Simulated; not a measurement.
# RbF3Tb, PBE: a self-consistent calculation at fixed positions

Program: an electronic-structure code (development build), plane waves with its own PAW datasets. The cell is a known structure type with other elements put in, at an estimated volume. It was generated, and needn't be a real material.

## Input

Lengths are in Å, energies in eV and positions fractional. Keys for the starting density, mixing and convergence are left out.

```yaml
crystal:
  lattice:
    - [4.352654, 0.0, 0.0]
    - [0.0, 4.352654, 0.0]
    - [0.0, 0.0, 4.352654]
  atoms:
    - { symbol: Rb, position: [0.0, 0.0, 0.0] }
    - { symbol: F, position: [0.5, 0.5, 0.0] }
    - { symbol: F, position: [0.0, 0.5, 0.5] }
    - { symbol: F, position: [0.5, 0.0, 0.5] }
    - { symbol: Tb, position: [0.5, 0.5, 0.5] }
kpoints:
  mp_grid: { grid: [4, 4, 4], shift: [0.5, 0.5, 0.5] }
magnetization:
  spin_polarized: false
scf:
  occupations: { method: fermi_dirac, width: 0.0128 }
  lower_state_search: "off"
hamiltonian:
  pseudopotentials: { kind: paw }
  xc: pbe
basis:
  ecutwfc: 420
```

## Result

- Free energy: -15637.6018 eV per cell, -3127.5204 eV per atom (its zero depends on the PAW datasets)
- Energy extrapolated to zero smearing: -15637.5883 eV per cell
- Valence electrons: 49
- k-points at the start of the run: 4
- Spin: not polarised

Electrons near each atom are the smooth valence density's integral over a sphere (radii in Å: Rb 1.40, F 0.96, Tb 1.40). The spheres may overlap, only waves up to 11 Å⁻¹ are summed, and the values aren't ionic charges.

| Atom | Electrons |
|---|---|
| Rb 1 | 7.49 |
| F 2 | 6.77 |
| F 3 | 6.77 |
| F 4 | 6.77 |
| Tb 5 | 17.35 |

Long-wave Fourier components of the smooth valence density, as its integral over the cell times exp(-iG·r), in electrons:

| h k l | d, Å | Re | Im |
|---|---|---|---|
| 0 0 1 | 4.353 | -15.0 | 0.00 |
| 0 1 0 | 4.353 | -15.0 | 0.00 |
| 1 0 0 | 4.353 | -15.0 | 0.00 |
| 0 1 1 | 3.078 | 10.7 | 0.00 |
| 0 1 -1 | 3.078 | 10.7 | 0.00 |
| 1 0 1 | 3.078 | 10.7 | 0.00 |
| 1 0 -1 | 3.078 | 10.7 | 0.00 |
| 1 1 0 | 3.078 | 10.7 | 0.00 |
| 1 -1 0 | 3.078 | 10.7 | 0.00 |
| 1 1 1 | 2.513 | 7.81 | 0.00 |
| 1 1 -1 | 2.513 | 7.81 | 0.00 |
| 1 -1 1 | 2.513 | 7.81 | 0.00 |
| 1 -1 -1 | 2.513 | 7.81 | 0.00 |
| 0 0 2 | 2.176 | 24.2 | 0.00 |

A later search on this cell and these settings reached a state 7.6 meV per atom lower, so the state above isn't the ground state.
